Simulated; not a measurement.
# CuS2, LDA with spin-orbit coupling: a self-consistent calculation at fixed positions

Program: an electronic-structure code (development build), plane waves with its own PAW datasets. The cell is a known structure type with other elements put in, at an estimated volume. It was generated, and needn't be a real material.

## Input

Lengths are in Å, energies in eV and positions fractional. Keys for the starting density, mixing and convergence are left out.

```yaml
crystal:
  lattice:
    - [1.794275, 3.107773, 0.0]
    - [-1.794275, 3.107773, 0.0]
    - [0.0, 0.0, 5.7832]
  atoms:
    - { symbol: Cu, position: [0.0, 0.0, 0.0], spin: 1, spin_axis: [0.0, 0.0, 1.0] }
    - { symbol: S, position: [0.33333, 0.33334, 0.2492] }
    - { symbol: S, position: [0.66667, 0.66666, 0.7508] }
kpoints:
  mp_grid: { grid: [6, 6, 3], shift: [0.0, 0.0, 0.5] }
magnetization:
  noncollinear: true
  spin_orbit: true
scf:
  occupations: { method: fermi_dirac, width: 0.0882 }
hamiltonian:
  pseudopotentials: { kind: paw_fr }
  xc: lda
basis:
  ecutwfc: 420
```

## Result

- Free energy: -8293.5444 eV per cell, -2764.5148 eV per atom (its zero depends on the PAW datasets)
- Energy extrapolated to zero smearing: -8293.4944 eV per cell
- Valence electrons: 31
- k-points at the start of the run: 17
- Spin: spinor wavefunctions, with every site's spin moment under 0.01 μB

Electrons near each atom are the smooth valence density's integral over a sphere (radii in Å: Cu 1.40, S 1.32). The spheres may overlap, only waves up to 11 Å⁻¹ are summed, and the values aren't ionic charges.

| Atom | Electrons |
|---|---|
| Cu 1 | 18.36 |
| S 2 | 4.96 |
| S 3 | 4.96 |

Long-wave Fourier components of the smooth valence density, as the integral over the cell of the density times exp(-iG·r), in electrons:

| h k l | d, Å | Re | Im |
|---|---|---|---|
| 0 0 1 | 5.783 | 17.5 | 0.00 |
| 0 1 0 | 3.108 | 12.0 | 0.00 |
| 1 0 0 | 3.108 | 12.0 | 0.00 |
| 1 1 0 | 3.108 | 12.0 | 0.00 |
| 0 0 2 | 2.892 | 9.52 | 0.00 |
| 0 1 1 | 2.737 | 10.2 | 0.00 |
| 0 1 -1 | 2.737 | 17.4 | 0.00 |
| 1 0 1 | 2.737 | 10.2 | 0.00 |
| 1 0 -1 | 2.737 | 17.4 | 0.00 |
| 1 1 1 | 2.737 | 17.4 | 0.00 |
| 1 1 -1 | 2.737 | 10.2 | 0.00 |
| 0 1 2 | 2.117 | 12.8 | 0.00 |
| 0 1 -2 | 2.117 | 12.8 | 0.00 |
| 1 0 2 | 2.117 | 12.8 | 0.00 |

This state isn't known to be the ground state.
